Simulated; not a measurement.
# Mn2Ge2, r2SCAN +U: a self-consistent calculation at fixed positions

Program: an electronic-structure code (development build), plane waves with its own PAW datasets. The cell is a crystal's, with a point defect. It was generated, and needn't be a real material.

## Input

Lengths are in Å, energies in eV and positions fractional. Keys for the starting density, mixing and convergence are left out.

```yaml
crystal:
  lattice:
    - [-0.008057, 3.817139, -0.014143]
    - [3.812579, -0.008057, 0.002035]
    - [1.899593, 1.923083, -4.979557]
  atoms:
    - { symbol: Mn, position: [0.754615, 0.25889, 0.490336] }
    - { symbol: Mn, position: [0.251429, 0.748702, 0.500615] }
    - { symbol: Ge, position: [0.360238, 0.380356, 0.2349] }
    - { symbol: Ge, position: [0.613429, 0.616804, 0.758298] }
kpoints:
  mp_grid: { grid: [5, 5, 4], shift: [0.5, 0.5, 0.5] }
magnetization:
  spin_polarized: false
scf:
  occupations: { method: fermi_dirac }
  lower_state_search: "off"
hamiltonian:
  pseudopotentials: { kind: paw }
  xc: r2scan
  hubbard: { projectors: atomic, sites: [{ species: Mn, l: d, u_eff: 6.07 }] }
basis:
  ecutwfc: 500
```

## Result

- Free energy: -16399.5399 eV per cell, -4099.8850 eV per atom (its zero depends on the PAW datasets)
- Energy extrapolated to zero smearing: -16399.5208 eV per cell
- Valence electrons: 58
- k-points at the start of the run: 50
- Spin: not polarised

Electrons near each atom are the smooth valence density's integral over a sphere (radii in Å: Mn 1.40, Ge 1.40). The spheres may overlap, only waves up to 11 Å⁻¹ are summed, and the values aren't ionic charges.

| Atom | Electrons |
|---|---|
| Mn 1 | 14.90 |
| Mn 2 | 14.86 |
| Ge 3 | 13.53 |
| Ge 4 | 13.51 |

Eigenvalues of the Hubbard occupation matrices (for one spin):

- Mn 1 3d: 0.17 0.29 0.88 0.91 0.95
- Mn 2 3d: 0.18 0.23 0.88 0.92 0.95

Long-wave Fourier components of the smooth valence density, as its integral over the cell times exp(-iG·r), in electrons:

| h k l | d, Å | Re | Im |
|---|---|---|---|
| 0 0 1 | 4.973 | -24.0 | -0.72 |
| 1 0 1 | 3.572 | -15.5 | -1.71 |
| 0 1 0 | 3.561 | -16.2 | -0.14 |
| 0 1 1 | 3.559 | -15.3 | -0.45 |
| 1 0 0 | 3.555 | -14.7 | -1.21 |
| 1 -1 0 | 2.703 | -1.38 | 1.23 |
| 1 1 1 | 2.692 | -1.43 | 2.34 |
| 1 0 2 | 2.512 | 9.26 | 1.27 |
| 0 1 -1 | 2.503 | 12.0 | -0.16 |
| 0 1 2 | 2.501 | 11.5 | 0.59 |
| 1 0 -1 | 2.494 | 10.8 | 0.78 |
| 0 0 2 | 2.487 | 1.20 | 0.31 |
| 1 -1 1 | 2.381 | 19.7 | 0.81 |
| 1 1 2 | 2.372 | 19.5 | 0.48 |

A later search on this cell and these settings reached a state 32 meV per atom lower, so the state above isn't the ground state.
